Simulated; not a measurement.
# Sr4Bi2, LDA: a self-consistent calculation at fixed positions

Program: an electronic-structure code (development build), plane waves with its own PAW datasets. The cell is strained, with displaced atoms. It was generated, and needn't be a real material.

## Input

Lengths are in Å, energies in eV and positions fractional. Keys for the starting density, mixing and convergence are left out.

```yaml
crystal:
  lattice:
    - [0.048416, 4.989607, -0.027987]
    - [5.114881, 0.048416, -0.061608]
    - [2.690354, 2.568395, -9.047115]
  atoms:
    - { symbol: Sr, position: [0.564207, 0.023536, 0.971198] }
    - { symbol: Sr, position: [0.989869, 0.531688, 0.036128] }
    - { symbol: Sr, position: [0.382322, 0.314059, 0.336689] }
    - { symbol: Sr, position: [0.659923, 0.658355, 0.640543] }
    - { symbol: Bi, position: [0.180443, 0.094308, 0.708565] }
    - { symbol: Bi, position: [0.860002, 0.811501, 0.270273] }
kpoints:
  mp_grid: { grid: [4, 4, 2], shift: [0.5, 0.0, 0.5] }
magnetization:
  spin_polarized: false
scf:
  occupations: { method: fermi_dirac }
  lower_state_search: "off"
hamiltonian:
  pseudopotentials: { kind: paw }
  xc: lda
basis:
  ecutwfc: 420
```

## Result

- Free energy: -37953.3311 eV per cell, -6325.5552 eV per atom (its zero depends on the PAW datasets)
- Energy extrapolated to zero smearing: -37953.3021 eV per cell
- Valence electrons: 70
- k-points at the start of the run: 16
- Spin: not polarised

Electrons near each atom are the smooth valence density's integral over a sphere (radii in Å: Sr 1.40, Bi 1.40). The spheres may overlap, only waves up to 11 Å⁻¹ are summed, and the values aren't ionic charges.

| Atom | Electrons |
|---|---|
| Sr 1 | 8.06 |
| Sr 2 | 8.12 |
| Sr 3 | 8.01 |
| Sr 4 | 7.99 |
| Bi 5 | 12.99 |
| Bi 6 | 13.05 |

Long-wave Fourier components of the smooth valence density, as its integral over the cell times exp(-iG·r), in electrons:

| h k l | d, Å | Re | Im |
|---|---|---|---|
| 0 0 1 | 9.000 | 1.91 | -1.48 |
| 0 1 1 | 4.950 | 8.30 | 7.56 |
| 0 1 0 | 4.888 | 7.45 | 4.10 |
| 1 0 1 | 4.821 | 13.3 | -0.38 |
| 1 0 0 | 4.794 | 3.82 | 2.81 |
| 0 0 2 | 4.500 | -12.5 | -3.98 |
| 0 1 2 | 3.938 | -3.73 | 0.20 |
| 1 0 2 | 3.856 | -5.86 | -1.96 |
| 0 1 -1 | 3.846 | -6.04 | -5.91 |
| 1 0 -1 | 3.816 | -6.20 | 6.10 |
| 1 1 1 | 3.605 | 18.9 | 8.66 |
| 1 -1 0 | 3.537 | 16.9 | -9.99 |
| 1 1 2 | 3.375 | -18.3 | 2.79 |
| 1 1 0 | 3.318 | -18.8 | 2.65 |

This state isn't known to be the ground state.
